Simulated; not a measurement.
# S3Pt2Rb4, r2SCAN: a self-consistent calculation at fixed positions

Program: an electronic-structure code (development build), plane waves with its own PAW datasets. The cell is a crystal's, with a point defect. It was generated, and needn't be a real material.

## Input

Lengths are in Å, energies in eV and positions fractional. Keys for the starting density, mixing and convergence are left out.

```yaml
crystal:
  lattice:
    - [-0.014149, -0.014709, 7.262162]
    - [4.936442, -3.656178, 1.813354]
    - [4.919941, 3.626605, 1.798544]
  atoms:
    - { symbol: S, position: [0.745213, 0.818518, 0.214568] }
    - { symbol: S, position: [0.256058, 0.193975, 0.781419] }
    - { symbol: S, position: [0.766378, 0.229285, 0.785684] }
    - { symbol: Pt, position: [0.978803, 0.973676, 0.031439] }
    - { symbol: Pt, position: [0.482516, 0.019762, 0.999324] }
    - { symbol: Rb, position: [0.417267, 0.675544, 0.704746] }
    - { symbol: Rb, position: [0.909542, 0.660844, 0.694106] }
    - { symbol: Rb, position: [0.078852, 0.313248, 0.307764] }
    - { symbol: Rb, position: [0.606056, 0.289435, 0.331467] }
kpoints:
  mp_grid: { grid: [3, 3, 3], shift: [0.5, 0.5, 0.5] }
magnetization:
  spin_polarized: false
scf:
  occupations: { method: fermi_dirac, width: 0.0774 }
  lower_state_search: "off"
hamiltonian:
  pseudopotentials: { kind: paw }
  xc: r2scan
total_charge: 2
basis:
  ecutwfc: 500
```

## Result

- Free energy: -40923.3454 eV per cell, -4547.0384 eV per atom (its zero depends on the PAW datasets)
- Energy extrapolated to zero smearing: -40923.2914 eV per cell
- Valence electrons: 88
- k-points at the start of the run: 14
- Spin: not polarised

Electrons near each atom are the smooth valence density's integral over a sphere (radii in Å: S 1.32, Pt 1.40, Rb 1.40). The spheres may overlap, only waves up to 11 Å⁻¹ are summed, and the values aren't ionic charges.

| Atom | Electrons |
|---|---|
| S 1 | 5.64 |
| S 2 | 5.34 |
| S 3 | 5.20 |
| Pt 4 | 17.09 |
| Pt 5 | 16.86 |
| Rb 6 | 7.44 |
| Rb 7 | 7.45 |
| Rb 8 | 7.44 |
| Rb 9 | 7.45 |

Long-wave Fourier components of the smooth valence density, as its integral over the cell times exp(-iG·r), in electrons:

| h k l | d, Å | Re | Im |
|---|---|---|---|
| 1 0 0 | 6.824 | 0.59 | 6.93 |
| 0 1 0 | 5.871 | 24.0 | -5.53 |
| 0 0 1 | 5.846 | 23.7 | 2.51 |
| 1 1 0 | 4.986 | -5.09 | 4.09 |
| 1 0 1 | 4.959 | 5.18 | -3.46 |
| 0 1 1 | 4.932 | 24.5 | -3.50 |
| 1 1 1 | 4.865 | 2.29 | 5.39 |
| 1 -1 0 | 4.057 | 1.68 | -2.02 |
| 1 0 -1 | 4.055 | -4.75 | 3.47 |
| 0 1 -1 | 3.641 | 35.6 | 5.19 |
| 1 -1 -1 | 3.472 | -0.90 | 2.04 |
| 2 0 0 | 3.412 | 22.3 | 6.42 |
| 2 1 1 | 3.403 | 21.0 | 5.16 |
| 2 1 0 | 3.255 | 2.26 | 8.09 |

This state isn't known to be the ground state.
